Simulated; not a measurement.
# PrCuGa3, r2SCAN: a self-consistent calculation at fixed positions

Program: an electronic-structure code (development build), plane waves with its own PAW datasets. The cell is strained, with displaced atoms. It was generated, and needn't be a real material.

## Input

Lengths are in Å, energies in eV and positions fractional. Keys for the starting density, mixing and convergence are left out.

```yaml
crystal:
  lattice:
    - [0.016628, 4.243511, 0.020239]
    - [4.223698, 0.016628, 0.032036]
    - [2.080247, 2.104853, -5.272752]
  atoms:
    - { symbol: Pr, position: [0.14741, 0.120018, 0.706413] }
    - { symbol: Cu, position: [0.485103, 0.521147, 0.981851] }
    - { symbol: Ga, position: [0.879034, 0.390647, 0.221992] }
    - { symbol: Ga, position: [0.390884, 0.921738, 0.182843] }
    - { symbol: Ga, position: [0.758406, 0.746757, 0.526102] }
kpoints:
  mp_grid: { grid: [5, 5, 4], shift: [0.0, 0.0, 0.5] }
magnetization:
  spin_polarized: false
scf:
  occupations: { method: fermi_dirac }
  lower_state_search: standard
hamiltonian:
  pseudopotentials: { kind: paw }
  xc: r2scan
basis:
  ecutwfc: 500
```

## Result

- Free energy: -24952.0394 eV per cell, -4990.4079 eV per atom (its zero depends on the PAW datasets)
- Energy extrapolated to zero smearing: -24951.8659 eV per cell
- Valence electrons: 71
- k-points at the start of the run: 50
- Spin: not polarised

Electrons near each atom are the smooth valence density's integral over a sphere (radii in Å: Pr 1.40, Cu 1.40, Ga 1.40). The spheres may overlap, only waves up to 11 Å⁻¹ are summed, and the values aren't ionic charges.

| Atom | Electrons |
|---|---|
| Pr 1 | 10.36 |
| Cu 2 | 18.84 |
| Ga 3 | 12.13 |
| Ga 4 | 12.12 |
| Ga 5 | 12.22 |

Long-wave Fourier components of the smooth valence density, as its integral over the cell times exp(-iG·r), in electrons:

| h k l | d, Å | Re | Im |
|---|---|---|---|
| 0 0 1 | 5.298 | 10.0 | -8.49 |
| 1 0 0 | 3.952 | -11.5 | 3.31 |
| 0 1 0 | 3.944 | -9.56 | 5.62 |
| 1 0 1 | 3.926 | -14.4 | -8.92 |
| 0 1 1 | 3.903 | -13.8 | -2.79 |
| 1 1 1 | 3.005 | 10.7 | -0.52 |
| 1 -1 0 | 2.982 | 10.6 | -0.76 |
| 0 1 -1 | 2.730 | -12.4 | -6.49 |
| 1 0 -1 | 2.727 | -19.9 | -11.2 |
| 1 0 2 | 2.702 | -17.8 | 6.18 |
| 0 1 2 | 2.690 | -13.4 | 6.85 |
| 0 0 2 | 2.649 | 4.00 | -11.2 |
| 1 1 0 | 2.634 | 0.45 | -20.9 |
| 1 -1 1 | 2.603 | -2.70 | 25.8 |

This state isn't known to be the ground state.
